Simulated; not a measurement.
# Tl4, PBE: a self-consistent calculation at fixed positions

Program: an electronic-structure code (development build), plane waves with its own PAW datasets. The cell is strained, with displaced atoms. It was generated, and needn't be a real material.

## Input

Lengths are in Å, energies in eV and positions fractional. Keys for the starting density, mixing and convergence are left out.

```yaml
crystal:
  lattice:
    - [4.954152, 2.785582, 0.025511]
    - [-1.770339, 2.991619, 0.036444]
    - [-0.008737, 0.062217, 5.185676]
  atoms:
    - { symbol: Tl, position: [0.115481, 0.463723, 0.250071] }
    - { symbol: Tl, position: [0.77736, 0.032923, 0.245539] }
    - { symbol: Tl, position: [0.339903, 0.978593, 0.746718] }
    - { symbol: Tl, position: [0.787487, 0.603041, 0.745425] }
kpoints:
  mp_grid: { grid: [3, 5, 4], shift: [0.5, 0.0, 0.5] }
magnetization:
  spin_polarized: false
scf:
  occupations: { method: fermi_dirac }
  lower_state_search: "off"
hamiltonian:
  pseudopotentials: { kind: paw }
  xc: pbe
basis:
  ecutwfc: 420
```

## Result

- Free energy: -45773.7806 eV per cell, -11443.4452 eV per atom (its zero depends on the PAW datasets)
- Energy extrapolated to zero smearing: -45773.7406 eV per cell
- Valence electrons: 52
- k-points at the start of the run: 30
- Spin: not polarised

Electrons near each atom are the smooth valence density's integral over a sphere (radii in Å: Tl 1.40). The spheres may overlap, only waves up to 11 Å⁻¹ are summed, and the values aren't ionic charges.

| Atom | Electrons |
|---|---|
| Tl 1 | 11.53 |
| Tl 2 | 11.58 |
| Tl 3 | 11.30 |
| Tl 4 | 11.39 |

Long-wave Fourier components of the smooth valence density, as its integral over the cell times exp(-iG·r), in electrons:

| h k l | d, Å | Re | Im |
|---|---|---|---|
| 1 0 0 | 5.682 | 6.54 | 4.75 |
| 0 0 1 | 5.185 | -0.22 | 0.00 |
| 1 0 1 | 3.848 | 1.74 | -10.3 |
| 1 0 -1 | 3.812 | -1.58 | 10.6 |
| 0 1 0 | 3.475 | 1.57 | 2.43 |
| 1 -1 0 | 2.994 | -5.88 | 0.90 |
| 1 1 0 | 2.935 | -11.4 | -0.95 |
| 0 1 1 | 2.916 | -7.62 | 1.09 |
| 0 1 -1 | 2.858 | 7.84 | -1.39 |
| 2 0 0 | 2.841 | -13.8 | 4.56 |
| 1 -1 -1 | 2.609 | -20.4 | -1.75 |
| 0 0 2 | 2.592 | -23.1 | -0.89 |
| 1 1 1 | 2.580 | 17.1 | -3.57 |
| 1 -1 1 | 2.577 | 20.0 | 2.52 |

This state isn't known to be the ground state.
